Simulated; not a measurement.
# Y, r2SCAN50: a self-consistent calculation at fixed positions

Program: an electronic-structure code (development build), plane waves with its own PAW datasets. The system is an isolated atom, molecule or cluster in a periodic box.

## Input

Lengths are in Å, energies in eV and positions fractional. Keys for the starting density, mixing and convergence are left out.

```yaml
crystal:
  lattice:
    - [7.37006, 0.0, 0.0]
    - [0.0, 7.398086, 0.0]
    - [0.0, 0.0, 7.255234]
  atoms:
    - { symbol: "Y", position: [0.5, 0.5, 0.5], spin: 1.0 }
kpoints:
  mp_grid: { grid: [1, 1, 1], shift: [0, 0, 0] }
magnetization:
  spin_polarized: true
scf:
  occupations: { method: gaussian, width: 0.1523 }
hamiltonian:
  pseudopotentials: { kind: paw }
  xc: r2scan50
basis:
  ecutwfc: 500
```

## Result

- Free energy: -3855.8668 eV per cell, -3855.8668 eV per atom (its zero depends on the PAW datasets)
- Valence electrons: 11
- k-points at the start of the run: 1
- Spin: collinear
- Total spin moment of the cell: about 1.0 μB

Electrons near each atom are the smooth valence density's integral over a sphere (radii in Å: Y 1.40). The spheres may overlap, only waves up to 11 Å⁻¹ are summed, and the values aren't ionic charges. The spin moments are the program's own, from other spheres that don't overlap.

| Atom | Electrons | Spin moment, μB |
|---|---|---|
| Y 1 | 8.67 | 1.00 |

Long-wave Fourier components of the smooth valence density, as its integral over the cell times exp(-iG·r), in electrons:

| h k l | d, Å | Re | Im |
|---|---|---|---|
| 0 1 0 | 7.398 | -9.18 | 0.00 |
| 1 0 0 | 7.370 | -9.11 | 0.00 |
| 0 0 1 | 7.255 | -9.06 | 0.00 |
| 1 1 0 | 5.221 | 7.94 | 0.00 |
| 1 -1 0 | 5.221 | 7.94 | 0.00 |
| 0 1 1 | 5.180 | 7.90 | 0.00 |
| 0 1 -1 | 5.180 | 7.90 | 0.00 |
| 1 0 1 | 5.170 | 7.80 | 0.00 |
| 1 0 -1 | 5.170 | 7.80 | 0.00 |
| 1 1 1 | 4.238 | -6.97 | 0.00 |
| 1 1 -1 | 4.238 | -6.97 | 0.00 |
| 1 -1 1 | 4.238 | -6.97 | 0.00 |
| 1 -1 -1 | 4.238 | -6.97 | 0.00 |
| 0 2 0 | 3.699 | 6.58 | 0.00 |

This state isn't known to be the ground state.
